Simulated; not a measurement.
# Nb8P8S8Se, PBE: a self-consistent calculation at fixed positions

Program: an electronic-structure code (development build), plane waves with its own PAW datasets. The cell is a crystal's, with a point defect. It was generated, and needn't be a real material. It carries a charge of -1 e.

## Input

Lengths are in Å, energies in eV and positions fractional. Keys for the starting density, mixing and convergence are left out.

```yaml
crystal:
  lattice:
    - [1.756369, -6.103515, 7.281009]
    - [1.76829, -6.113275, -2.438075]
    - [7.071336, 0.002923, -0.008674]
  atoms:
    - { symbol: Nb, position: [0.202489, 0.54071, 0.546977] }
    - { symbol: Nb, position: [0.185995, 0.547801, 0.063076] }
    - { symbol: Nb, position: [0.686211, 0.049823, 0.025238] }
    - { symbol: Nb, position: [0.707426, 0.05533, 0.592169] }
    - { symbol: Nb, position: [0.318924, 0.920769, 0.456534] }
    - { symbol: Nb, position: [0.324124, 0.931126, 0.949584] }
    - { symbol: Nb, position: [0.811202, 0.4375, 0.924865] }
    - { symbol: Nb, position: [0.829237, 0.446309, 0.44213] }
    - { symbol: P, position: [0.104934, 0.874116, 0.252038] }
    - { symbol: P, position: [0.145732, 0.882881, 0.802649] }
    - { symbol: P, position: [0.614422, 0.3816, 0.769728] }
    - { symbol: P, position: [0.657206, 0.360241, 0.26104] }
    - { symbol: P, position: [0.364074, 0.632934, 0.777544] }
    - { symbol: P, position: [0.387373, 0.638674, 0.277143] }
    - { symbol: P, position: [0.884638, 0.128922, 0.280911] }
    - { symbol: P, position: [0.909151, 0.120409, 0.724549] }
    - { symbol: S, position: [0.376139, 0.237299, 0.09487] }
    - { symbol: S, position: [0.407899, 0.165382, 0.60363] }
    - { symbol: S, position: [0.889345, 0.71083, 0.588895] }
    - { symbol: S, position: [0.898438, 0.702251, 0.095089] }
    - { symbol: S, position: [0.101051, 0.304579, 0.915484] }
    - { symbol: S, position: [0.075333, 0.318797, 0.427475] }
    - { symbol: S, position: [0.595125, 0.79958, 0.389654] }
    - { symbol: S, position: [0.613833, 0.822414, 0.902812] }
    - { symbol: Se, position: [0.48699, 0.563872, 0.985347] }
kpoints:
  mp_grid: { grid: [2, 3, 3], shift: [0.5, 0.0, 0.5] }
magnetization:
  spin_polarized: false
scf:
  occupations: { method: fermi_dirac }
  lower_state_search: "off"
hamiltonian:
  pseudopotentials: { kind: paw }
  xc: pbe
total_charge: -1
basis:
  ecutwfc: 420
```

## Result

- Free energy: -55142.9168 eV per cell, -2205.7167 eV per atom (its zero depends on the PAW datasets)
- Energy extrapolated to zero smearing: -55142.6871 eV per cell
- Valence electrons: 209
- k-points at the start of the run: 9
- Spin: not polarised

Electrons near each atom are the smooth valence density's integral over a sphere (radii in Å: Nb 1.40, P 1.39, S 1.32, Se 1.40). The spheres may overlap, only waves up to 11 Å⁻¹ are summed, and the values aren't ionic charges.

| Atom | Electrons |
|---|---|
| Nb 1 | 11.23 |
| Nb 2 | 11.59 |
| Nb 3 | 11.42 |
| Nb 4 | 11.47 |
| Nb 5 | 11.37 |
| Nb 6 | 11.67 |
| Nb 7 | 11.30 |
| Nb 8 | 11.60 |
| P 9 | 4.64 |
| P 10 | 5.07 |
| P 11 | 5.13 |
| P 12 | 4.88 |
| P 13 | 5.84 |
| P 14 | 5.04 |
| P 15 | 4.90 |
| P 16 | 4.72 |
| S 17 | 5.53 |
| S 18 | 5.38 |
| S 19 | 5.45 |
| S 20 | 5.39 |
| S 21 | 5.37 |
| S 22 | 5.56 |
| S 23 | 5.35 |
| S 24 | 5.72 |
| Se 25 | 16.40 |

Long-wave Fourier components of the smooth valence density, as the integral over the cell of the density times exp(-iG·r), in electrons:

| h k l | d, Å | Re | Im |
|---|---|---|---|
| 1 0 0 | 9.025 | -13.0 | -0.71 |
| 0 0 1 | 6.794 | 15.4 | 6.07 |
| 0 1 0 | 6.250 | -13.6 | 6.94 |
| 1 1 0 | 6.112 | 9.22 | -6.07 |
| 1 0 1 | 5.711 | -20.2 | -5.92 |
| 1 1 1 | 5.339 | 10.4 | 0.61 |
| 0 1 1 | 5.185 | -8.26 | 9.75 |
| 1 0 -1 | 5.183 | -12.8 | 2.24 |
| 1 -1 0 | 4.519 | -30.2 | 12.8 |
| 2 0 0 | 4.513 | -29.6 | 8.64 |
| 2 1 0 | 4.364 | -13.2 | 1.53 |
| 0 1 -1 | 4.177 | -12.3 | 0.85 |
| 2 1 1 | 4.169 | -9.29 | -3.08 |
| 1 1 -1 | 4.023 | 11.4 | -2.19 |

This state isn't known to be the ground state.
